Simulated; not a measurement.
# Co2Sb2S2, PBE +U: a self-consistent calculation at fixed positions

Program: an electronic-structure code (development build), plane waves with its own PAW datasets. The cell is a known structure type with other elements put in, then strained and with its atoms displaced. It was generated, and needn't be a real material.

## Input

Lengths are in Å, energies in eV and positions fractional. Keys for the starting density, mixing and convergence are left out.

```yaml
crystal:
  lattice:
    - [5.111733, 0.052791, 0.021787]
    - [0.063397, 5.800437, -0.053591]
    - [0.016131, -0.033041, 3.461126]
  atoms:
    - { symbol: Co, position: [0.276152, 0.001948, 0.977842] }
    - { symbol: Co, position: [0.740855, 0.499278, 0.457113] }
    - { symbol: Sb, position: [0.062987, 0.363254, 0.988066] }
    - { symbol: Sb, position: [0.966036, 0.87851, 0.477784] }
    - { symbol: S, position: [0.435576, 0.638349, 0.979599] }
    - { symbol: S, position: [0.54932, 0.135117, 0.483875] }
kpoints:
  mp_grid: { grid: [4, 3, 5], shift: [0.0, 0.5, 0.0] }
magnetization:
  spin_polarized: false
scf:
  occupations: { method: cold, width: 0.0977 }
hamiltonian:
  pseudopotentials: { kind: paw }
  xc: pbe
  hubbard:
    projectors: all-electron-ortho-atomic
    sites: [{ species: Co, l: d, u_eff: 4.42 }]
basis:
  ecutwfc: 420
```

## Result

- Free energy: -25021.1202 eV per cell, -4170.1867 eV per atom (its zero depends on the PAW datasets)
- Energy extrapolated to zero smearing: -25021.1194 eV per cell
- Valence electrons: 76
- k-points at the start of the run: 31
- Spin: not polarised

Electrons near each atom are the smooth valence density's integral over a sphere (radii in Å: Co 1.39, Sb 1.40, S 1.32). The spheres may overlap, only waves up to 11 Å⁻¹ are summed, and the values aren't ionic charges.

| Atom | Electrons |
|---|---|
| Co 1 | 17.31 |
| Co 2 | 16.95 |
| Sb 3 | 13.28 |
| Sb 4 | 13.23 |
| S 5 | 5.41 |
| S 6 | 5.39 |

Eigenvalues of the Hubbard occupation matrices (for one spin):

- Co 1 3d: 0.60 0.61 0.93 0.93 0.96
- Co 2 3d: 0.56 0.60 0.94 0.95 0.97

Long-wave Fourier components of the smooth valence density, as its integral over the cell times exp(-iG·r), in electrons:

| h k l | d, Å | Re | Im |
|---|---|---|---|
| 0 1 0 | 5.799 | 0.94 | -1.03 |
| 1 0 0 | 5.111 | 11.2 | -2.32 |
| 1 1 0 | 3.875 | -3.38 | -22.3 |
| 1 -1 0 | 3.794 | 2.27 | -21.9 |
| 0 0 1 | 3.461 | 0.44 | -2.28 |
| 0 1 -1 | 2.997 | 8.42 | -12.4 |
| 0 1 1 | 2.947 | 10.3 | -5.52 |
| 0 2 0 | 2.899 | 23.3 | 12.0 |
| 1 0 1 | 2.878 | 4.07 | -31.5 |
| 1 0 -1 | 2.853 | -7.31 | -29.9 |
| 1 1 -1 | 2.588 | -11.3 | -11.3 |
| 1 -1 1 | 2.582 | -11.9 | 12.6 |
| 1 1 1 | 2.574 | -11.4 | -13.8 |
| 2 0 0 | 2.555 | -7.17 | 0.39 |

This state isn't known to be the ground state.
